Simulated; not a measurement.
# IrCl3, r2SCAN: a self-consistent calculation at fixed positions

Program: an electronic-structure code (development build), plane waves with its own PAW datasets. The system is an isolated atom, molecule or cluster in a periodic box.

## Input

Lengths are in Å, energies in eV and positions fractional. Keys for the starting density, mixing and convergence are left out.

```yaml
crystal:
  lattice:
    - [13.053562, 0.0, 0.0]
    - [0.0, 13.053562, 0.0]
    - [0.0, 0.0, 13.053562]
  atoms:
    - { symbol: Ir, position: [0.5, 0.5, 0.5], spin: 1 }
    - { symbol: Cl, position: [0.681810862, 0.5, 0.5] }
    - { symbol: Cl, position: [0.409094569, 0.657452825, 0.5] }
    - { symbol: Cl, position: [0.409094569, 0.342547175, 0.5] }
kpoints:
  mp_grid: { grid: [1, 1, 1], shift: [0.0, 0.0, 0.0] }
magnetization:
  spin_polarized: true
scf:
  occupations: { method: gaussian, width: 0.0118 }
hamiltonian:
  pseudopotentials: { kind: paw }
  xc: r2scan
basis:
  ecutwfc: 500
```

## Result

- Free energy: -15198.2964 eV per cell, -3799.5741 eV per atom (its zero depends on the PAW datasets)
- Energy extrapolated to zero smearing: -15198.2964 eV per cell
- Valence electrons: 38
- k-points at the start of the run: 1
- Spin: collinear
- Total spin moment of the cell: about 4.0 μB

Electrons near each atom are the smooth valence density's integral over a sphere (radii in Å: Ir 1.40, Cl 1.28). The spheres may overlap, only waves up to 11 Å⁻¹ are summed, and the values aren't ionic charges. The spin moments are the program's own, from other spheres that don't overlap.

| Atom | Electrons | Spin moment, μB |
|---|---|---|
| Ir 1 | 15.37 | 2.24 |
| Cl 2 | 6.12 | 0.32 |
| Cl 3 | 6.12 | 0.32 |
| Cl 4 | 6.12 | 0.32 |

Long-wave Fourier components of the smooth valence density, as its integral over the cell times exp(-iG·r), in electrons:

| h k l | d, Å | Re | Im |
|---|---|---|---|
| 0 0 1 | 13.054 | -36.6 | 0.00 |
| 0 1 0 | 13.054 | -30.5 | 0.00 |
| 1 0 0 | 13.054 | -30.5 | -1.16 |
| 0 1 1 | 9.230 | 29.4 | 0.00 |
| 0 1 -1 | 9.230 | 29.4 | 0.00 |
| 1 0 1 | 9.230 | 29.4 | 1.11 |
| 1 0 -1 | 9.230 | 29.4 | 1.11 |
| 1 1 0 | 9.230 | 24.5 | -2.05 |
| 1 -1 0 | 9.230 | 24.5 | -2.05 |
| 1 1 1 | 7.537 | -23.6 | 1.97 |
| 1 1 -1 | 7.537 | -23.6 | 1.97 |
| 1 -1 1 | 7.537 | -23.6 | 1.97 |
| 1 -1 -1 | 7.537 | -23.6 | 1.97 |
| 0 0 2 | 6.527 | 32.9 | 0.00 |

This state isn't known to be the ground state.
